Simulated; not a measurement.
# Pb2F2Br2, r2SCAN: a self-consistent calculation at fixed positions

Program: an electronic-structure code (development build), plane waves with its own PAW datasets. The cell is strained, with displaced atoms. It was generated, and needn't be a real material.

## Input

Lengths are in Å, energies in eV and positions fractional. Keys for the starting density, mixing and convergence are left out.

```yaml
crystal:
  lattice:
    - [4.169805, -0.047562, 0.021566]
    - [-0.047562, 4.163543, 0.02871]
    - [0.03916, 0.052131, 7.843024]
  atoms:
    - { symbol: Pb, position: [0.020842, 0.518361, 0.189812] }
    - { symbol: Pb, position: [0.522514, 0.987886, 0.795484] }
    - { symbol: F, position: [0.028195, 0.993381, 0.985559] }
    - { symbol: F, position: [0.491556, 0.490182, 0.991899] }
    - { symbol: Br, position: [0.002678, 0.504186, 0.660661] }
    - { symbol: Br, position: [0.499412, 5.5e-05, 0.34639] }
kpoints:
  mp_grid: { grid: [4, 4, 3], shift: [0.0, 0.0, 0.5] }
magnetization:
  spin_polarized: false
scf:
  occupations: { method: fermi_dirac }
  lower_state_search: "off"
hamiltonian:
  pseudopotentials: { kind: paw }
  xc: r2scan
basis:
  ecutwfc: 500
```

## Result

- Free energy: -31052.1741 eV per cell, -5175.3624 eV per atom (its zero depends on the PAW datasets)
- Energy extrapolated to zero smearing: -31052.1741 eV per cell
- Valence electrons: 56
- k-points at the start of the run: 26
- Spin: not polarised

Electrons near each atom are the smooth valence density's integral over a sphere (radii in Å: Pb 1.40, F 0.96, Br 1.40). The spheres may overlap, only waves up to 11 Å⁻¹ are summed, and the values aren't ionic charges.

| Atom | Electrons |
|---|---|
| Pb 1 | 11.70 |
| Pb 2 | 11.73 |
| F 3 | 6.69 |
| F 4 | 6.69 |
| Br 5 | 6.12 |
| Br 6 | 6.09 |

Long-wave Fourier components of the smooth valence density, as its integral over the cell times exp(-iG·r), in electrons:

| h k l | d, Å | Re | Im |
|---|---|---|---|
| 0 0 1 | 7.842 | 14.8 | 1.51 |
| 1 0 0 | 4.169 | -0.08 | -1.42 |
| 0 1 0 | 4.162 | 0.04 | 1.81 |
| 0 0 2 | 3.921 | -5.70 | 0.54 |
| 0 1 1 | 3.698 | -0.71 | 10.7 |
| 1 0 1 | 3.697 | -1.31 | -11.2 |
| 1 0 -1 | 3.665 | 2.90 | 8.31 |
| 0 1 -1 | 3.656 | -1.10 | -9.89 |
| 1 -1 0 | 2.980 | -9.42 | 0.41 |
| 1 1 0 | 2.912 | -8.86 | 2.20 |
| 0 1 2 | 2.874 | -0.36 | 12.7 |
| 1 0 2 | 2.871 | -0.53 | -14.4 |
| 1 0 -2 | 2.841 | 1.41 | 11.5 |
| 0 1 -2 | 2.835 | -0.98 | -14.8 |

This state isn't known to be the ground state.
